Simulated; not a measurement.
# Dy2Ru2As2O2, PBE: a self-consistent calculation at fixed positions

Program: an electronic-structure code (development build), plane waves with its own PAW datasets. The cell is disordered. It was generated, and needn't be a real material.

## Input

Lengths are in Å, energies in eV and positions fractional. Keys for the starting density, mixing and convergence are left out.

```yaml
crystal:
  lattice:
    - [5.736034, -0.114384, 0.730945]
    - [1.221748, 5.17099, -1.196233]
    - [-0.240048, -0.240254, 4.980486]
  atoms:
    - { symbol: Dy, position: [0.363255, 0.567968, 0.675262] }
    - { symbol: Dy, position: [0.854595, 0.852002, 0.52715] }
    - { symbol: Ru, position: [0.203344, 0.339175, 0.115821] }
    - { symbol: Ru, position: [0.325715, 0.006729, 0.421546] }
    - { symbol: As, position: [0.591696, 0.555272, 0.149219] }
    - { symbol: As, position: [0.834628, 0.139511, 0.106516] }
    - { symbol: O, position: [0.821747, 0.748652, 0.993295] }
    - { symbol: O, position: [0.492853, 0.962431, 0.982851] }
kpoints:
  mp_grid: { grid: [3, 4, 4], shift: [0.0, 0.0, 0.0] }
magnetization:
  spin_polarized: false
scf:
  occupations: { method: fermi_dirac }
  lower_state_search: "off"
hamiltonian:
  pseudopotentials: { kind: paw }
  xc: pbe
basis:
  ecutwfc: 420
```

## Result

- Free energy: -43804.4213 eV per cell, -5475.5527 eV per atom (its zero depends on the PAW datasets)
- Energy extrapolated to zero smearing: -43803.6369 eV per cell
- Valence electrons: 114
- k-points at the start of the run: 26
- Spin: not polarised

Electrons near each atom are the smooth valence density's integral over a sphere (radii in Å: Dy 1.40, Ru 1.40, As 1.40, O 0.95). The spheres may overlap, only waves up to 11 Å⁻¹ are summed, and the values aren't ionic charges.

| Atom | Electrons |
|---|---|
| Dy 1 | 17.98 |
| Dy 2 | 17.93 |
| Ru 3 | 14.93 |
| Ru 4 | 14.92 |
| As 5 | 14.35 |
| As 6 | 14.19 |
| O 7 | 5.57 |
| O 8 | 5.48 |

Long-wave Fourier components of the smooth valence density, as its integral over the cell times exp(-iG·r), in electrons:

| h k l | d, Å | Re | Im |
|---|---|---|---|
| 1 0 0 | 5.641 | -10.5 | -1.62 |
| 0 1 0 | 5.123 | 2.41 | 9.46 |
| 0 0 1 | 4.755 | 2.78 | -14.7 |
| 1 1 0 | 4.255 | 1.45 | 7.02 |
| 0 1 -1 | 4.148 | 3.53 | -13.2 |
| 1 0 1 | 3.905 | 5.51 | 7.13 |
| 1 -1 0 | 3.454 | 26.9 | 18.1 |
| 1 1 -1 | 3.424 | 14.2 | -15.7 |
| 1 0 -1 | 3.415 | -7.77 | 12.5 |
| 1 -1 1 | 3.266 | -9.48 | 10.4 |
| 0 1 1 | 3.063 | -25.8 | -23.1 |
| 1 1 1 | 2.966 | -15.6 | -1.60 |
| 2 0 0 | 2.821 | -16.7 | 29.5 |
| 2 1 0 | 2.719 | -15.8 | 25.8 |

This state isn't known to be the ground state.
